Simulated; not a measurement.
# Ca4Si6Ag2B, PBE: a self-consistent calculation at fixed positions

Program: an electronic-structure code (development build), plane waves with its own PAW datasets. The cell is a crystal's, with a point defect. It was generated, and needn't be a real material.

## Input

Lengths are in Å, energies in eV and positions fractional. Keys for the starting density, mixing and convergence are left out.

```yaml
crystal:
  lattice:
    - [-4.152292, 7.242314, -0.009813]
    - [4.18819, 0.014845, 4.393589]
    - [4.230966, 7.287771, -0.016429]
  atoms:
    - { symbol: Ca, position: [0.261226, 0.511218, 0.750673] }
    - { symbol: Ca, position: [0.747346, 0.490841, 0.250703] }
    - { symbol: Ca, position: [0.262316, 0.51312, 0.245016] }
    - { symbol: Ca, position: [0.74559, 0.492244, 0.756183] }
    - { symbol: Si, position: [0.84025, 0.991693, 0.326984] }
    - { symbol: Si, position: [0.158816, 0.993308, 0.676438] }
    - { symbol: Si, position: [0.669301, 0.991424, 0.168061] }
    - { symbol: Si, position: [0.311226, 0.983847, 0.847513] }
    - { symbol: Si, position: [0.15784, 0.991985, 0.169521] }
    - { symbol: Si, position: [0.840287, 0.997798, 0.835594] }
    - { symbol: Ag, position: [0.658295, 0.989034, 0.672528] }
    - { symbol: Ag, position: [0.339563, 0.990655, 0.333724] }
    - { symbol: B, position: [0.029818, 0.383401, 0.159981] }
kpoints:
  mp_grid: { grid: [3, 4, 3], shift: [0.5, 0.0, 0.5] }
magnetization:
  spin_polarized: false
scf:
  occupations: { method: fermi_dirac }
  lower_state_search: "off"
hamiltonian:
  pseudopotentials: { kind: paw }
  xc: pbe
basis:
  ecutwfc: 420
```

## Result

- Free energy: -26421.0682 eV per cell, -2032.3899 eV per atom (its zero depends on the PAW datasets)
- Energy extrapolated to zero smearing: -26420.9832 eV per cell
- Valence electrons: 105
- k-points at the start of the run: 19
- Spin: not polarised

Electrons near each atom are the smooth valence density's integral over a sphere (radii in Å: Ca 1.40, Si 1.40, Ag 1.40, B 1.15). The spheres may overlap, only waves up to 11 Å⁻¹ are summed, and the values aren't ionic charges.

| Atom | Electrons |
|---|---|
| Ca 1 | 8.47 |
| Ca 2 | 8.49 |
| Ca 3 | 8.52 |
| Ca 4 | 8.39 |
| Si 5 | 4.00 |
| Si 6 | 3.45 |
| Si 7 | 3.43 |
| Si 8 | 3.40 |
| Si 9 | 3.43 |
| Si 10 | 3.42 |
| Ag 11 | 18.24 |
| Ag 12 | 18.29 |
| B 13 | 2.91 |

Long-wave Fourier components of the smooth valence density, as its integral over the cell times exp(-iG·r), in electrons:

| h k l | d, Å | Re | Im |
|---|---|---|---|
| 1 0 1 | 7.265 | -12.0 | -2.22 |
| 0 0 1 | 5.623 | -11.1 | -1.97 |
| 0 1 1 | 5.606 | -16.0 | 0.06 |
| 1 -1 0 | 5.585 | -16.4 | 2.89 |
| 1 0 0 | 5.582 | -13.5 | -0.70 |
| 0 1 0 | 4.397 | 13.6 | 1.60 |
| 1 -1 -1 | 4.191 | 24.1 | -1.53 |
| 1 0 2 | 3.805 | 24.6 | -2.48 |
| 1 1 2 | 3.794 | 23.1 | 2.97 |
| 2 -1 1 | 3.774 | 26.6 | -0.46 |
| 1 -1 1 | 3.768 | -11.3 | 2.92 |
| 2 0 1 | 3.767 | 25.5 | -2.31 |
| 1 1 1 | 3.756 | -13.1 | 0.32 |
| 0 1 2 | 3.648 | 5.09 | 0.83 |

This state isn't known to be the ground state.
